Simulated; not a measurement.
# Ba2Ti2O6, PBE +U: a self-consistent calculation at fixed positions

Program: an electronic-structure code (development build), plane waves with its own PAW datasets. The cell matches entry 9014756 of the Crystallography Open Database, at 1.035 times its volume per atom.

## Input

Lengths are in Å, energies in eV and positions fractional. Keys for the starting density, mixing and convergence are left out.

```yaml
crystal:
  lattice:
    - [4.06047395, 4.05000527, 0.0]
    - [4.03955681, -4.05000527, 0.0]
    - [0.01045857, 0.01043834, 4.04998504]
  atoms:
    - { symbol: Ba, position: [0.0, 0.0, 0.0] }
    - { symbol: Ba, position: [0.5, 0.5, 0.0] }
    - { symbol: Ti, position: [0.486, 0.0, 0.486] }
    - { symbol: Ti, position: [0.986, 0.5, 0.486] }
    - { symbol: O, position: [0.0084, 0.5, 0.0185] }
    - { symbol: O, position: [0.5084, 0.0, 0.0185] }
    - { symbol: O, position: [0.26345, 0.75505, 0.5084] }
    - { symbol: O, position: [0.76345, 0.25505, 0.5084] }
    - { symbol: O, position: [0.26345, 0.24495, 0.5084] }
    - { symbol: O, position: [0.76345, 0.74495, 0.5084] }
kpoints:
  mp_grid: { grid: [3, 3, 5], shift: [0.5, 0.0, 0.0] }
magnetization:
  spin_polarized: true
scf:
  occupations: { method: gaussian, width: 0.0138 }
hamiltonian:
  pseudopotentials: { kind: paw }
  xc: pbe
  hubbard:
    projectors: all-electron-ortho-atomic
    sites: [{ species: Ti, l: d, u_eff: 5.62 }]
basis:
  ecutwfc: 420
```

## Result

- Free energy: -20309.5556 eV per cell, -2030.9556 eV per atom (its zero depends on the PAW datasets)
- Energy extrapolated to zero smearing: -20309.5556 eV per cell
- Valence electrons: 80
- k-points at the start of the run: 16
- Spin: collinear, with every site's spin moment under 0.01 μB

Electrons near each atom are the smooth valence density's integral over a sphere (radii in Å: Ba 1.40, Ti 1.40, O 0.95). The spheres may overlap, only waves up to 11 Å⁻¹ are summed, and the values aren't ionic charges.

| Atom | Electrons |
|---|---|
| Ba 1 | 7.43 |
| Ba 2 | 7.43 |
| Ti 3 | 11.61 |
| Ti 4 | 11.61 |
| O 5 | 5.73 |
| O 6 | 5.73 |
| O 7 | 5.73 |
| O 8 | 5.73 |
| O 9 | 5.73 |
| O 10 | 5.73 |

Long-wave Fourier components of the smooth valence density, as its integral over the cell times exp(-iG·r), in electrons:

| h k l | d, Å | Re | Im |
|---|---|---|---|
| 1 1 0 | 4.050 | -16.9 | -1.66 |
| 1 -1 0 | 4.050 | -16.9 | -1.66 |
| 0 0 1 | 4.050 | -16.9 | -1.66 |
| 2 0 0 | 2.868 | 11.1 | 4.54 |
| 1 1 1 | 2.868 | 11.1 | 4.54 |
| 1 -1 1 | 2.868 | 11.1 | 4.54 |
| 0 2 0 | 2.860 | 11.1 | 0.00 |
| 1 1 -1 | 2.860 | 11.1 | 0.00 |
| 1 -1 -1 | 2.860 | 11.1 | 0.00 |
| 2 0 1 | 2.344 | 14.4 | -8.00 |
| 0 2 1 | 2.336 | 14.5 | -2.68 |
| 0 2 -1 | 2.336 | 14.5 | 2.68 |
| 2 0 -1 | 2.336 | 14.5 | -2.68 |
| 2 2 0 | 2.025 | 29.8 | -1.10 |

This state isn't known to be the ground state.
